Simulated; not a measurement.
# Ca2IP, a composed functional: a self-consistent calculation at fixed positions

Program: an electronic-structure code (development build), plane waves with its own PAW datasets. The cell is disordered. It was generated, and needn't be a real material.

## Input

Lengths are in Å, energies in eV and positions fractional. Keys for the starting density, mixing and convergence are left out.

```yaml
crystal:
  lattice:
    - [5.591213, -0.632138, -0.621416]
    - [-0.020076, 4.806908, -0.076628]
    - [-0.056896, -0.543532, 4.807238]
  atoms:
    - { symbol: Ca, position: [0.148216, 0.373075, 0.426805] }
    - { symbol: Ca, position: [0.681922, 0.824909, 0.425783] }
    - { symbol: I, position: [0.237747, 0.938997, 0.888313] }
    - { symbol: P, position: [0.840676, 0.495919, 0.903754] }
kpoints:
  mp_grid: { grid: [3, 4, 4], shift: [0.0, 0.0, 0.5] }
magnetization:
  spin_polarized: false
scf:
  occupations: { method: fermi_dirac }
  lower_state_search: "off"
hamiltonian:
  pseudopotentials: { kind: paw }
  xc: { exchange: { rpw86: 0.1, slater: 0.9 }, correlation: pbesol }
basis:
  ecutwfc: 420
```

## Result

- Free energy: -11579.4171 eV per cell, -2894.8543 eV per atom (its zero depends on the PAW datasets)
- Energy extrapolated to zero smearing: -11579.3762 eV per cell
- Valence electrons: 42
- k-points at the start of the run: 24
- Spin: not polarised

Electrons near each atom are the smooth valence density's integral over a sphere (radii in Å: Ca 1.40, I 1.40, P 1.39). The spheres may overlap, only waves up to 11 Å⁻¹ are summed, and the values aren't ionic charges.

| Atom | Electrons |
|---|---|
| Ca 1 | 8.41 |
| Ca 2 | 8.35 |
| I 3 | 15.04 |
| P 4 | 4.15 |

Long-wave Fourier components of the smooth valence density, as the integral over the cell of the density times exp(-iG·r), in electrons:

| h k l | d, Å | Re | Im |
|---|---|---|---|
| 1 0 0 | 5.580 | 4.65 | -10.1 |
| 0 0 1 | 4.761 | -0.13 | 4.09 |
| 0 1 0 | 4.728 | 7.15 | 6.21 |
| 1 0 -1 | 3.868 | -6.06 | -8.79 |
| 1 -1 0 | 3.863 | 0.01 | -2.02 |
| 0 1 -1 | 3.622 | 9.86 | -3.95 |
| 1 0 1 | 3.418 | 7.04 | -6.79 |
| 1 1 0 | 3.396 | -8.48 | -10.9 |
| 0 1 1 | 3.139 | 5.12 | 7.86 |
| 1 -1 1 | 3.045 | 4.46 | -22.0 |
| 1 1 -1 | 3.032 | 5.43 | -16.4 |
| 1 -1 -1 | 2.957 | -18.0 | -12.7 |
| 2 0 0 | 2.790 | -14.9 | -9.13 |
| 1 1 1 | 2.558 | 16.9 | -0.96 |

This state isn't known to be the ground state.
